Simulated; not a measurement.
# S4CdAl2, PBE with spin-orbit coupling: a self-consistent calculation at fixed positions

Program: an electronic-structure code (development build), plane waves with its own PAW datasets. The cell is a known structure type with other elements put in, at an estimated volume. It was generated, and needn't be a real material.

## Input

Lengths are in Å, energies in eV and positions fractional. Keys for the starting density, mixing and convergence are left out.

```yaml
crystal:
  lattice:
    - [0.0, 5.485389, 0.0]
    - [5.485389, 0.0, 0.0]
    - [2.742694, 2.742694, -5.571169]
  atoms:
    - { symbol: S, position: [0.375, 0.375, 0.75] }
    - { symbol: S, position: [0.625, 0.125, 0.25] }
    - { symbol: S, position: [0.875, 0.875, 0.75] }
    - { symbol: S, position: [0.125, 0.625, 0.25] }
    - { symbol: Cd, position: [0.0, 0.0, 0.0] }
    - { symbol: Al, position: [0.75, 0.25, 0.5] }
    - { symbol: Al, position: [0.5, 0.5, 0.0] }
kpoints:
  mp_grid: { grid: [4, 4, 3], shift: [0.5, 0.5, 0.5] }
magnetization:
  noncollinear: true
  spin_orbit: true
scf:
  occupations: { method: fermi_dirac, width: 0.1277 }
hamiltonian:
  pseudopotentials: { kind: paw_fr }
  xc: pbe
basis:
  ecutwfc: 420
```

## Result

- Free energy: -12946.3406 eV per cell, -1849.4772 eV per atom (its zero depends on the PAW datasets)
- Energy extrapolated to zero smearing: -12946.3406 eV per cell
- Valence electrons: 50
- k-points at the start of the run: 24
- Spin: spinor wavefunctions, with every site's spin moment under 0.01 μB

Electrons near each atom are the smooth valence density's integral over a sphere (radii in Å: S 1.32, Cd 1.40, Al 1.40). The spheres may overlap, only waves up to 11 Å⁻¹ are summed, and the values aren't ionic charges.

| Atom | Electrons |
|---|---|
| S 1 | 5.40 |
| S 2 | 5.40 |
| S 3 | 5.40 |
| S 4 | 5.40 |
| Cd 5 | 19.04 |
| Al 6 | 2.07 |
| Al 7 | 2.07 |

Long-wave Fourier components of the smooth valence density, as its integral over the cell times exp(-iG·r), in electrons:

| h k l | d, Å | Re | Im |
|---|---|---|---|
| 0 0 1 | 5.571 | 17.4 | 0.00 |
| 0 1 1 | 4.921 | 15.4 | 1.41 |
| 1 0 1 | 4.921 | 15.4 | -1.41 |
| 0 1 0 | 4.921 | 15.4 | -1.41 |
| 1 0 0 | 4.921 | 15.4 | 1.41 |
| 1 -1 0 | 3.879 | 15.3 | 0.00 |
| 1 1 1 | 3.879 | 15.3 | 0.00 |
| 1 -1 1 | 3.183 | 15.0 | 11.8 |
| 1 -1 -1 | 3.183 | 15.0 | -11.8 |
| 1 1 0 | 3.183 | 15.0 | 11.8 |
| 1 1 2 | 3.183 | 15.0 | -11.8 |
| 0 1 2 | 3.075 | 13.2 | -0.29 |
| 0 1 -1 | 3.075 | 13.2 | 0.29 |
| 1 0 2 | 3.075 | 13.2 | 0.29 |

This state isn't known to be the ground state.
